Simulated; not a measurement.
# Ta6Au2, a composed functional: a self-consistent calculation at fixed positions

Program: an electronic-structure code (development build), plane waves with its own PAW datasets. The cell is disordered. It was generated, and needn't be a real material.

## Input

Lengths are in Å, energies in eV and positions fractional. Keys for the starting density, mixing and convergence are left out.

```yaml
crystal:
  lattice:
    - [4.808123, 0.642615, -0.230676]
    - [0.763354, 6.321148, -0.372404]
    - [-0.648017, 0.694069, 5.100705]
  atoms:
    - { symbol: Ta, position: [0.011656, 0.967037, 0.165385] }
    - { symbol: Ta, position: [0.714054, 0.324429, 0.364699] }
    - { symbol: Ta, position: [0.573943, 0.755524, 0.145515] }
    - { symbol: Ta, position: [0.041206, 0.597613, 0.90383] }
    - { symbol: Ta, position: [0.165511, 0.518369, 0.430939] }
    - { symbol: Ta, position: [0.239905, 0.040963, 0.696517] }
    - { symbol: Au, position: [0.755353, 0.933443, 0.573698] }
    - { symbol: Au, position: [0.607883, 0.379457, 0.836553] }
kpoints:
  mp_grid: { grid: [4, 3, 4], shift: [0.5, 0.5, 0.5] }
magnetization:
  spin_polarized: false
scf:
  occupations: { method: fermi_dirac }
  lower_state_search: "off"
hamiltonian:
  pseudopotentials: { kind: paw }
  xc: { exchange: { b88: 0.48, rpw86: 0.52 }, correlation: lda }
basis:
  ecutwfc: 420
```

## Result

- Free energy: -87033.5813 eV per cell, -10879.1977 eV per atom (its zero depends on the PAW datasets)
- Energy extrapolated to zero smearing: -87033.4483 eV per cell
- Valence electrons: 116
- k-points at the start of the run: 24
- Spin: not polarised

Electrons near each atom are the smooth valence density's integral over a sphere (radii in Å: Ta 1.40, Au 1.40). The spheres may overlap, only waves up to 11 Å⁻¹ are summed, and the values aren't ionic charges.

| Atom | Electrons |
|---|---|
| Ta 1 | 11.49 |
| Ta 2 | 11.54 |
| Ta 3 | 11.41 |
| Ta 4 | 11.42 |
| Ta 5 | 11.48 |
| Ta 6 | 11.25 |
| Au 7 | 18.40 |
| Au 8 | 18.19 |

Long-wave Fourier components of the smooth valence density, as its integral over the cell times exp(-iG·r), in electrons:

| h k l | d, Å | Re | Im |
|---|---|---|---|
| 0 1 0 | 6.138 | 0.03 | 3.46 |
| 0 0 1 | 5.100 | -5.53 | 7.33 |
| 1 0 0 | 4.628 | 2.16 | 17.5 |
| 1 1 0 | 4.281 | 11.4 | 12.3 |
| 0 1 1 | 4.138 | -2.58 | 5.10 |
| 1 0 -1 | 3.768 | -3.35 | 1.87 |
| 0 1 -1 | 3.738 | -18.2 | 4.87 |
| 1 1 -1 | 3.432 | 12.5 | -8.53 |
| 1 -1 0 | 3.299 | 2.69 | -4.94 |
| 1 0 1 | 3.164 | -2.19 | -8.75 |
| 1 1 1 | 3.144 | 1.63 | -13.5 |
| 0 2 0 | 3.069 | 18.9 | 18.2 |
| 1 -1 -1 | 3.029 | -12.4 | -14.7 |
| 1 2 0 | 2.942 | -8.91 | -25.0 |

This state isn't known to be the ground state.
